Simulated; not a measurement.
# TaS2, PBE0: a self-consistent calculation at fixed positions

Program: an electronic-structure code (development build), plane waves with its own PAW datasets. The cell is a known structure type with other elements put in, then strained and with its atoms displaced. It was generated, and needn't be a real material.

## Input

Lengths are in Å, energies in eV and positions fractional. Keys for the starting density, mixing and convergence are left out.

```yaml
crystal:
  lattice:
    - [-3.268296, -0.010487, -0.052997]
    - [1.82269, -0.002466, 11.60788]
    - [1.643298, 2.874418, 0.024608]
  atoms:
    - { symbol: Ta, position: [0.962736, 0.994458, 0.060394] }
    - { symbol: S, position: [0.196851, 0.843589, 0.677853] }
    - { symbol: S, position: [0.456376, 0.123306, 0.678323] }
kpoints:
  mp_grid: { grid: [4, 1, 4], shift: [0, 0, 0] }
magnetization:
  spin_polarized: false
scf:
  occupations: { method: gaussian, width: 0.047 }
hamiltonian:
  pseudopotentials: { kind: paw }
  xc: pbe0
basis:
  ecutwfc: 420
```

## Result

The hybrid ran on the mesh above. Its free energy and density were then corrected to a 6×2×6 mesh, by adding the change that a PBE run showed between the two meshes.

- Free energy: -11738.4473 eV per cell, -3912.8158 eV per atom (its zero depends on the PAW datasets)
- Valence electrons: 25
- k-points at the start of the run: 10
- Spin: not polarised

Electrons near each atom are the smooth valence density's integral over a sphere (radii in Å: Ta 1.40, S 1.32). The spheres may overlap, only waves up to 11 Å⁻¹ are summed, and the values aren't ionic charges.

| Atom | Electrons |
|---|---|
| Ta 1 | 11.32 |
| S 2 | 5.34 |
| S 3 | 5.64 |

Long-wave Fourier components of the smooth valence density, as its integral over the cell times exp(-iG·r), in electrons:

| h k l | d, Å | Re | Im |
|---|---|---|---|
| 0 1 0 | 11.577 | 19.5 | 1.21 |
| 0 2 0 | 5.788 | 8.69 | 0.38 |
| 0 3 0 | 3.859 | 2.20 | -1.08 |
| 0 4 0 | 2.894 | 1.88 | -1.02 |
| 0 0 1 | 2.869 | 3.58 | 2.10 |
| 1 -1 -1 | 2.835 | 2.64 | 7.40 |
| 1 -1 0 | 2.820 | 3.28 | -2.72 |
| 1 0 -1 | 2.816 | 3.00 | 6.07 |
| 1 0 0 | 2.801 | 4.31 | -1.43 |
| 0 1 -1 | 2.786 | 4.39 | -0.39 |
| 0 1 1 | 2.784 | 4.01 | 0.53 |
| 1 -2 -1 | 2.695 | 3.71 | 5.26 |
| 1 -2 0 | 2.683 | 3.91 | -1.04 |
| 1 1 -1 | 2.647 | 4.72 | 3.03 |

This state isn't known to be the ground state.
